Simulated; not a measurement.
# Cl8SbI3, PBE: a self-consistent calculation at fixed positions

Program: an electronic-structure code (development build), plane waves with its own PAW datasets. The cell matches entry 7222890 of the Crystallography Open Database, at 1.041 times its volume per atom.

## Input

Lengths are in Å, energies in eV and positions fractional. Keys for the starting density, mixing and convergence are left out.

```yaml
crystal:
  lattice:
    - [7.121176, 0.0, 0.0]
    - [1.046155, 7.067476, 0.0]
    - [0.976727, 0.080444, 7.763876]
  atoms:
    - { symbol: Cl, position: [0.50023, 0.24321, 0.91687] }
    - { symbol: Cl, position: [0.49977, 0.75679, 0.08313] }
    - { symbol: Cl, position: [0.83411, 0.22296, 0.49312] }
    - { symbol: Cl, position: [0.16589, 0.77704, 0.50688] }
    - { symbol: Cl, position: [0.71984, 0.70372, 0.43366] }
    - { symbol: Cl, position: [0.28016, 0.29628, 0.56634] }
    - { symbol: Sb, position: [0.0, 0.5, 0.5] }
    - { symbol: I, position: [0.0, 0.0, 0.0] }
    - { symbol: I, position: [0.65577, 0.2333, 0.16952] }
    - { symbol: I, position: [0.34423, 0.7667, 0.83048] }
    - { symbol: Cl, position: [0.10925, 0.46646, 0.20112] }
    - { symbol: Cl, position: [0.89075, 0.53354, 0.79888] }
kpoints:
  mp_grid: { grid: [3, 3, 3], shift: [0.0, 0.0, 0.5] }
magnetization:
  spin_polarized: false
scf:
  occupations: { method: fermi_dirac }
  lower_state_search: "off"
hamiltonian:
  pseudopotentials: { kind: paw }
  xc: pbe
basis:
  ecutwfc: 420
```

## Result

- Free energy: -37663.9577 eV per cell, -3138.6631 eV per atom (its zero depends on the PAW datasets)
- Energy extrapolated to zero smearing: -37663.9559 eV per cell
- Valence electrons: 122
- k-points at the start of the run: 14
- Spin: not polarised

Electrons near each atom are the smooth valence density's integral over a sphere (radii in Å: Cl 1.28, Sb 1.40, I 1.40). The spheres may overlap, only waves up to 11 Å⁻¹ are summed, and the values aren't ionic charges.

| Atom | Electrons |
|---|---|
| Cl 1 | 6.14 |
| Cl 2 | 6.14 |
| Cl 3 | 6.17 |
| Cl 4 | 6.17 |
| Cl 5 | 6.19 |
| Cl 6 | 6.19 |
| Sb 7 | 13.16 |
| I 8 | 14.96 |
| I 9 | 14.93 |
| I 10 | 14.93 |
| Cl 11 | 6.19 |
| Cl 12 | 6.19 |

Long-wave Fourier components of the smooth valence density, as the integral over the cell of the density times exp(-iG·r), in electrons:

| h k l | d, Å | Re | Im |
|---|---|---|---|
| 0 0 1 | 7.764 | 7.58 | 0.00 |
| 0 1 0 | 7.067 | -7.81 | 0.00 |
| 1 0 0 | 6.992 | 12.7 | 0.00 |
| 1 0 1 | 5.543 | 1.88 | 0.00 |
| 1 1 0 | 5.372 | 13.4 | 0.00 |
| 0 1 1 | 5.253 | 8.66 | 0.00 |
| 0 1 -1 | 5.199 | 42.2 | 0.00 |
| 1 0 -1 | 4.906 | -33.2 | 0.00 |
| 1 -1 0 | 4.647 | -25.7 | 0.00 |
| 1 1 1 | 4.644 | 41.9 | 0.00 |
| 1 1 -1 | 4.222 | 17.1 | 0.00 |
| 1 -1 1 | 4.125 | 10.5 | 0.00 |
| 0 0 2 | 3.882 | 22.0 | 0.00 |
| 1 -1 -1 | 3.863 | 7.29 | 0.00 |

This state isn't known to be the ground state.
